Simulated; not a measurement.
# La2Pd2Ga2, PBE: a self-consistent calculation at fixed positions

Program: an electronic-structure code (development build), plane waves with its own PAW datasets. The cell is a known structure type with other elements put in, then strained and with its atoms displaced. It was generated, and needn't be a real material.

## Input

Lengths are in Å, energies in eV and positions fractional. Keys for the starting density, mixing and convergence are left out.

```yaml
crystal:
  lattice:
    - [4.429718, -0.056219, -0.13009]
    - [-2.263546, 4.009237, 0.033757]
    - [-0.23792, -0.066074, 8.120094]
  atoms:
    - { symbol: La, position: [0.001217, 0.019841, 0.000616] }
    - { symbol: La, position: [0.008594, 0.056432, 0.518575] }
    - { symbol: Pd, position: [0.325466, 0.664109, 0.262318] }
    - { symbol: Pd, position: [0.732796, 0.339064, 0.763805] }
    - { symbol: Ga, position: [0.359205, 0.677345, 0.778111] }
    - { symbol: Ga, position: [0.660377, 0.339839, 0.278261] }
kpoints:
  mp_grid: { grid: [5, 5, 3], shift: [0.0, 0.5, 0.0] }
magnetization:
  spin_polarized: false
scf:
  occupations: { method: fermi_dirac }
  lower_state_search: "off"
hamiltonian:
  pseudopotentials: { kind: paw }
  xc: pbe
basis:
  ecutwfc: 420
```

## Result

- Free energy: -34016.4247 eV per cell, -5669.4041 eV per atom (its zero depends on the PAW datasets)
- Energy extrapolated to zero smearing: -34016.3345 eV per cell
- Valence electrons: 84
- k-points at the start of the run: 38
- Spin: not polarised

Electrons near each atom are the smooth valence density's integral over a sphere (radii in Å: La 1.40, Pd 1.40, Ga 1.40). The spheres may overlap, only waves up to 11 Å⁻¹ are summed, and the values aren't ionic charges.

| Atom | Electrons |
|---|---|
| La 1 | 8.18 |
| La 2 | 8.18 |
| Pd 3 | 17.30 |
| Pd 4 | 17.38 |
| Ga 5 | 12.17 |
| Ga 6 | 12.05 |

Long-wave Fourier components of the smooth valence density, as its integral over the cell times exp(-iG·r), in electrons:

| h k l | d, Å | Re | Im |
|---|---|---|---|
| 0 0 1 | 8.109 | 0.21 | 1.05 |
| 0 0 2 | 4.054 | -35.6 | 10.5 |
| 0 1 0 | 3.980 | -13.3 | -2.10 |
| 1 -1 0 | 3.909 | -15.6 | 5.71 |
| 1 0 0 | 3.825 | -8.35 | 1.82 |
| 0 1 -1 | 3.597 | -5.20 | 1.11 |
| 1 -1 -1 | 3.583 | -1.46 | 3.39 |
| 0 1 1 | 3.549 | 5.92 | 3.60 |
| 1 0 -1 | 3.541 | 9.07 | -4.73 |
| 1 -1 1 | 3.462 | 1.17 | -1.92 |
| 1 0 1 | 3.383 | -8.29 | 3.46 |
| 1 -1 -2 | 2.877 | 28.7 | 4.70 |
| 1 0 -2 | 2.868 | 23.8 | 3.52 |
| 0 1 -2 | 2.865 | 26.9 | 3.47 |

This state isn't known to be the ground state.
